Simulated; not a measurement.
# YB2Ru3, r2SCAN: a self-consistent calculation at fixed positions

Program: an electronic-structure code (development build), plane waves with its own PAW datasets. The cell matches entry 1510826 of the Crystallography Open Database, at 1.028 times its volume per atom.

## Input

Lengths are in Å, energies in eV and positions fractional. Keys for the starting density, mixing and convergence are left out.

```yaml
crystal:
  lattice:
    - [5.53223818, 0.0, 0.0]
    - [-2.76611909, 4.79106361, 0.0]
    - [0.0, 0.0, 3.05630674]
  atoms:
    - { symbol: "Y", position: [0.0, 0.0, 0.0] }
    - { symbol: B, position: [0.3333, 0.6667, 0.0] }
    - { symbol: B, position: [0.6666, 0.3333, 0.0] }
    - { symbol: Ru, position: [0.5, 0.0, 0.5] }
    - { symbol: Ru, position: [0.5, 0.5, 0.5] }
    - { symbol: Ru, position: [0.0, 0.5, 0.5] }
kpoints:
  mp_grid: { grid: [4, 4, 6], shift: [0.0, 0.0, 0.0] }
magnetization:
  spin_polarized: false
scf:
  occupations: { method: methfessel_paxton, width: 0.0138 }
  lower_state_search: "off"
hamiltonian:
  pseudopotentials: { kind: paw }
  xc: r2scan
basis:
  ecutwfc: 500
```

## Result

- Free energy: -21847.9404 eV per cell, -3641.3234 eV per atom (its zero depends on the PAW datasets)
- Energy extrapolated to zero smearing: -21847.9403 eV per cell
- Valence electrons: 65
- k-points at the start of the run: 28
- Spin: not polarised

Electrons near each atom are the smooth valence density's integral over a sphere (radii in Å: Y 1.40, B 1.15, Ru 1.40). The spheres may overlap, only waves up to 11 Å⁻¹ are summed, and the values aren't ionic charges.

| Atom | Electrons |
|---|---|
| Y 1 | 8.90 |
| B 2 | 3.08 |
| B 3 | 3.08 |
| Ru 4 | 15.47 |
| Ru 5 | 15.47 |
| Ru 6 | 15.47 |

Long-wave Fourier components of the smooth valence density, as its integral over the cell times exp(-iG·r), in electrons:

| h k l | d, Å | Re | Im |
|---|---|---|---|
| 0 1 0 | 4.791 | -7.32 | 0.00 |
| 1 0 0 | 4.791 | -7.32 | 0.00 |
| 1 -1 0 | 4.791 | -7.32 | 0.00 |
| 0 0 1 | 3.056 | -21.3 | 0.00 |
| 1 1 0 | 2.766 | -2.02 | 0.00 |
| 1 -2 0 | 2.766 | -2.02 | 0.00 |
| 2 -1 0 | 2.766 | -2.02 | 0.00 |
| 0 1 1 | 2.577 | 11.5 | 0.00 |
| 0 1 -1 | 2.577 | 11.5 | 0.00 |
| 1 0 1 | 2.577 | 11.5 | 0.00 |
| 1 0 -1 | 2.577 | 11.5 | 0.00 |
| 1 -1 1 | 2.577 | 11.5 | 0.00 |
| 1 -1 -1 | 2.577 | 11.5 | 0.00 |
| 0 2 0 | 2.396 | 25.5 | 0.00 |

This state isn't known to be the ground state.
